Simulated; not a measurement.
# Hg3Yb, revPBE: a self-consistent calculation at fixed positions

Program: an electronic-structure code (development build), plane waves with its own PAW datasets. The cell is a known structure type with other elements put in, at an estimated volume. It was generated, and needn't be a real material.

## Input

Lengths are in Å, energies in eV and positions fractional. Keys for the starting density, mixing and convergence are left out.

```yaml
crystal:
  lattice:
    - [4.617751, 0.0, 0.0]
    - [0.0, 4.617751, 0.0]
    - [0.0, 0.0, 4.617751]
  atoms:
    - { symbol: Hg, position: [0.0, 0.5, 0.5] }
    - { symbol: Hg, position: [0.5, 0.0, 0.5] }
    - { symbol: Hg, position: [0.5, 0.5, 0.0] }
    - { symbol: Yb, position: [0.0, 0.0, 0.0] }
kpoints:
  mp_grid: { grid: [4, 4, 4], shift: [0.5, 0.5, 0.5] }
magnetization:
  spin_polarized: false
scf:
  occupations: { method: fermi_dirac }
  lower_state_search: "off"
hamiltonian:
  pseudopotentials: { kind: paw }
  xc: revpbe
basis:
  ecutwfc: 420
```

## Result

- Free energy: -55276.6145 eV per cell, -13819.1536 eV per atom (its zero depends on the PAW datasets)
- Energy extrapolated to zero smearing: -55276.5463 eV per cell
- Valence electrons: 84
- k-points at the start of the run: 4
- Spin: not polarised

Electrons near each atom are the smooth valence density's integral over a sphere (radii in Å: Hg 1.40, Yb 1.40). The spheres may overlap, only waves up to 11 Å⁻¹ are summed, and the values aren't ionic charges.

| Atom | Electrons |
|---|---|
| Hg 1 | 18.58 |
| Hg 2 | 18.58 |
| Hg 3 | 18.58 |
| Yb 4 | 21.97 |

Long-wave Fourier components of the smooth valence density, as the integral over the cell of the density times exp(-iG·r), in electrons:

| h k l | d, Å | Re | Im |
|---|---|---|---|
| 0 0 1 | 4.618 | 3.70 | 0.00 |
| 0 1 0 | 4.618 | 3.70 | 0.00 |
| 1 0 0 | 4.618 | 3.70 | 0.00 |
| 0 1 1 | 3.265 | 3.82 | 0.00 |
| 0 1 -1 | 3.265 | 3.82 | 0.00 |
| 1 0 1 | 3.265 | 3.82 | 0.00 |
| 1 0 -1 | 3.265 | 3.82 | 0.00 |
| 1 1 0 | 3.265 | 3.82 | 0.00 |
| 1 -1 0 | 3.265 | 3.82 | 0.00 |
| 1 1 1 | 2.666 | 48.8 | 0.00 |
| 1 1 -1 | 2.666 | 48.8 | 0.00 |
| 1 -1 1 | 2.666 | 48.8 | 0.00 |
| 1 -1 -1 | 2.666 | 48.8 | 0.00 |
| 0 0 2 | 2.309 | 42.2 | 0.00 |

This state isn't known to be the ground state.
